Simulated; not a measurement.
# F6FeNb, r2SCAN: a self-consistent calculation at fixed positions

Program: an electronic-structure code (development build), plane waves with its own PAW datasets. The cell is strained, with displaced atoms. It was generated, and needn't be a real material.

## Input

Lengths are in Å, energies in eV and positions fractional. Keys for the starting density, mixing and convergence are left out.

```yaml
crystal:
  lattice:
    - [2.830458, 4.812034, -0.062255]
    - [-2.604878, 4.681795, -0.036589]
    - [-0.097629, -3.214494, 4.756931]
  atoms:
    - { symbol: F, position: [0.355493, 0.171477, 0.251925] }
    - { symbol: F, position: [0.746922, 0.362836, 0.280445] }
    - { symbol: F, position: [0.175765, 0.72172, 0.269169] }
    - { symbol: F, position: [0.630217, 0.836414, 0.744282] }
    - { symbol: F, position: [0.266645, 0.647937, 0.748861] }
    - { symbol: F, position: [0.825704, 0.246119, 0.733692] }
    - { symbol: Fe, position: [0.993852, 0.993824, 0.996404] }
    - { symbol: Nb, position: [0.505663, 0.49896, 0.49836] }
kpoints:
  mp_grid: { grid: [4, 4, 4], shift: [0.0, 0.5, 0.0] }
magnetization:
  spin_polarized: true
scf:
  occupations: { method: fermi_dirac }
hamiltonian:
  pseudopotentials: { kind: paw }
  xc: r2scan
basis:
  ecutwfc: 500
```

## Result

- Free energy: -13913.4445 eV per cell, -1739.1806 eV per atom (its zero depends on the PAW datasets)
- Energy extrapolated to zero smearing: -13913.4132 eV per cell
- Valence electrons: 71
- k-points at the start of the run: 32
- Spin: collinear
- Total spin moment of the cell: about 3.0 μB

Electrons near each atom are the smooth valence density's integral over a sphere (radii in Å: F 0.96, Fe 1.40, Nb 1.40). The spheres may overlap, only waves up to 11 Å⁻¹ are summed, and the values aren't ionic charges. The spin moments are the program's own, from other spheres that don't overlap.

| Atom | Electrons | Spin moment, μB |
|---|---|---|
| F 1 | 6.79 | 0.01 |
| F 2 | 6.78 | 0.00 |
| F 3 | 6.82 | 0.01 |
| F 4 | 6.80 | 0.01 |
| F 5 | 6.75 | 0.02 |
| F 6 | 6.79 | 0.02 |
| Fe 7 | 15.02 | 3.35 |
| Nb 8 | 12.27 | -0.35 |

Long-wave Fourier components of the smooth valence density, as its integral over the cell times exp(-iG·r), in electrons:

| h k l | d, Å | Re | Im |
|---|---|---|---|
| 0 0 1 | 4.723 | 1.13 | 0.37 |
| 1 0 0 | 4.532 | 0.88 | 0.43 |
| 1 1 -1 | 4.525 | 0.64 | 0.27 |
| 0 1 0 | 4.388 | 1.61 | 0.46 |
| 1 0 -1 | 4.015 | 28.8 | -0.45 |
| 1 1 0 | 3.904 | 29.2 | 0.74 |
| 0 1 -1 | 3.874 | 29.5 | -0.92 |
| 1 1 -2 | 2.866 | 10.6 | -1.95 |
| 1 0 1 | 2.828 | 9.93 | -1.22 |
| 0 1 1 | 2.807 | 10.8 | 2.83 |
| 2 1 -1 | 2.790 | 5.18 | 0.90 |
| 1 -1 0 | 2.715 | 2.92 | 1.08 |
| 1 2 -1 | 2.677 | 3.03 | -0.67 |
| 1 0 -2 | 2.462 | 7.17 | 0.64 |

This state isn't known to be the ground state.
